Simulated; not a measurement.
# Sn8Pd2, a composed functional: a self-consistent calculation at fixed positions

Program: an electronic-structure code (development build), plane waves with its own PAW datasets. The cell is a known structure type with other elements put in, then strained and with its atoms displaced. It was generated, and needn't be a real material.

## Input

Lengths are in Å, energies in eV and positions fractional. Keys for the starting density, mixing and convergence are left out.

```yaml
crystal:
  lattice:
    - [-6.254366, -0.146579, 0.165212]
    - [-0.146665, -6.655895, 0.141608]
    - [-0.075158, 3.200747, 5.688108]
  atoms:
    - { symbol: Sn, position: [0.826956, 0.782162, 0.241886] }
    - { symbol: Sn, position: [0.150491, 0.4672, 0.207962] }
    - { symbol: Sn, position: [0.646363, 0.223299, 0.215433] }
    - { symbol: Sn, position: [0.345367, 0.989478, 0.272828] }
    - { symbol: Pd, position: [0.969687, 0.015838, 0.024468] }
    - { symbol: Pd, position: [0.53303, 0.528282, 0.984436] }
    - { symbol: Sn, position: [0.657518, 0.748362, 0.754002] }
    - { symbol: Sn, position: [0.333469, 0.994271, 0.658326] }
    - { symbol: Sn, position: [0.848432, 0.195897, 0.673231] }
    - { symbol: Sn, position: [0.217377, 0.552964, 0.737484] }
kpoints:
  mp_grid: { grid: [3, 3, 3], shift: [0.0, 0.0, 0.0] }
magnetization:
  spin_polarized: false
scf:
  occupations: { method: fermi_dirac }
  lower_state_search: "off"
hamiltonian:
  pseudopotentials: { kind: paw }
  xc:
    exchange: { pbe: { weight: 1.0, kappa: 1.104, mu: 0.1744 } }
    correlation: pbesol
basis:
  ecutwfc: 420
```

## Result

- Free energy: -61883.5000 eV per cell, -6188.3500 eV per atom (its zero depends on the PAW datasets)
- Energy extrapolated to zero smearing: -61883.4282 eV per cell
- Valence electrons: 148
- k-points at the start of the run: 14
- Spin: not polarised

Electrons near each atom are the smooth valence density's integral over a sphere (radii in Å: Sn 1.40, Pd 1.40). The spheres may overlap, only waves up to 11 Å⁻¹ are summed, and the values aren't ionic charges.

| Atom | Electrons |
|---|---|
| Sn 1 | 12.36 |
| Sn 2 | 12.18 |
| Sn 3 | 12.44 |
| Sn 4 | 12.44 |
| Pd 5 | 17.46 |
| Pd 6 | 17.41 |
| Sn 7 | 12.28 |
| Sn 8 | 12.33 |
| Sn 9 | 12.16 |
| Sn 10 | 12.19 |

Long-wave Fourier components of the smooth valence density, as its integral over the cell times exp(-iG·r), in electrons:

| h k l | d, Å | Re | Im |
|---|---|---|---|
| 1 0 0 | 6.244 | -4.58 | 4.60 |
| 0 1 0 | 5.861 | 9.18 | 4.48 |
| 0 0 1 | 5.749 | 23.5 | -3.36 |
| 0 1 -1 | 5.653 | -3.38 | 10.0 |
| 1 1 0 | 4.418 | 11.7 | 0.60 |
| 1 0 1 | 4.340 | 3.27 | 4.05 |
| 1 1 -1 | 4.216 | 6.72 | -3.90 |
| 1 -1 1 | 4.165 | 12.1 | 8.52 |
| 1 -1 0 | 4.142 | 10.2 | 11.3 |
| 1 0 -1 | 4.126 | -1.27 | 13.6 |
| 0 1 1 | 3.382 | -14.8 | -2.51 |
| 0 2 -1 | 3.323 | 4.93 | -2.33 |
| 0 1 -2 | 3.262 | 9.82 | 3.54 |
| 2 0 0 | 3.122 | -8.48 | 2.54 |

This state isn't known to be the ground state.
